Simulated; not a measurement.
# Li2B6Mo2, LDA: a self-consistent calculation at fixed positions

Program: an electronic-structure code (development build), plane waves with its own PAW datasets. The cell is a known structure type with other elements put in, then strained and with its atoms displaced. It was generated, and needn't be a real material.

## Input

Lengths are in Å, energies in eV and positions fractional. Keys for the starting density, mixing and convergence are left out.

```yaml
crystal:
  lattice:
    - [6.258281, 0.0265, -0.019237]
    - [0.012299, 2.86628, 0.055171]
    - [-1.015029, 0.088306, 4.822461]
  atoms:
    - { symbol: Li, position: [0.311676, 0.243605, 0.82066] }
    - { symbol: Li, position: [0.690929, 0.687987, 0.183409] }
    - { symbol: B, position: [0.970377, 0.225088, 0.378098] }
    - { symbol: B, position: [0.014107, 0.721311, 0.599988] }
    - { symbol: Mo, position: [0.778958, 0.278942, 0.705218] }
    - { symbol: Mo, position: [0.222111, 0.750006, 0.318626] }
    - { symbol: B, position: [0.999844, 0.272302, 0.074703] }
    - { symbol: B, position: [0.00534, 0.736181, 0.909678] }
    - { symbol: B, position: [0.470817, 0.274333, 0.445008] }
    - { symbol: B, position: [0.522171, 0.700353, 0.589074] }
kpoints:
  mp_grid: { grid: [3, 6, 4], shift: [0.5, 0.5, 0.0] }
magnetization:
  spin_polarized: false
scf:
  occupations: { method: fermi_dirac, width: 0.0138 }
  lower_state_search: "off"
hamiltonian:
  pseudopotentials: { kind: paw }
  xc: lda
basis:
  ecutwfc: 420
```

## Result

- Free energy: -10986.8506 eV per cell, -1098.6851 eV per atom (its zero depends on the PAW datasets)
- Energy extrapolated to zero smearing: -10986.8497 eV per cell
- Valence electrons: 52
- k-points at the start of the run: 36
- Spin: not polarised

Electrons near each atom are the smooth valence density's integral over a sphere (radii in Å: Li 1.40, B 1.15, Mo 1.40). The spheres may overlap, only waves up to 11 Å⁻¹ are summed, and the values aren't ionic charges.

| Atom | Electrons |
|---|---|
| Li 1 | 3.17 |
| Li 2 | 3.15 |
| B 3 | 3.71 |
| B 4 | 3.81 |
| Mo 5 | 13.85 |
| Mo 6 | 13.76 |
| B 7 | 4.12 |
| B 8 | 4.09 |
| B 9 | 3.88 |
| B 10 | 3.92 |

Long-wave Fourier components of the smooth valence density, as its integral over the cell times exp(-iG·r), in electrons:

| h k l | d, Å | Re | Im |
|---|---|---|---|
| 1 0 0 | 6.120 | 7.44 | 0.05 |
| 0 0 1 | 4.817 | -9.25 | 0.95 |
| 1 0 -1 | 4.241 | 17.1 | 1.61 |
| 1 0 1 | 3.450 | -10.8 | 0.90 |
| 2 0 0 | 3.060 | -8.98 | 0.48 |
| 2 0 -1 | 2.869 | 8.06 | 0.00 |
| 0 1 0 | 2.865 | -3.11 | -0.06 |
| 1 1 0 | 2.611 | 10.0 | -1.73 |
| 1 -1 0 | 2.578 | -9.28 | -1.91 |
| 0 1 1 | 2.505 | 11.5 | -1.81 |
| 0 1 -1 | 2.421 | -10.4 | -0.24 |
| 1 0 -2 | 2.420 | -10.7 | -1.93 |
| 0 0 2 | 2.408 | -8.43 | 1.24 |
| 1 -1 -1 | 2.399 | 3.51 | 0.94 |

This state isn't known to be the ground state.
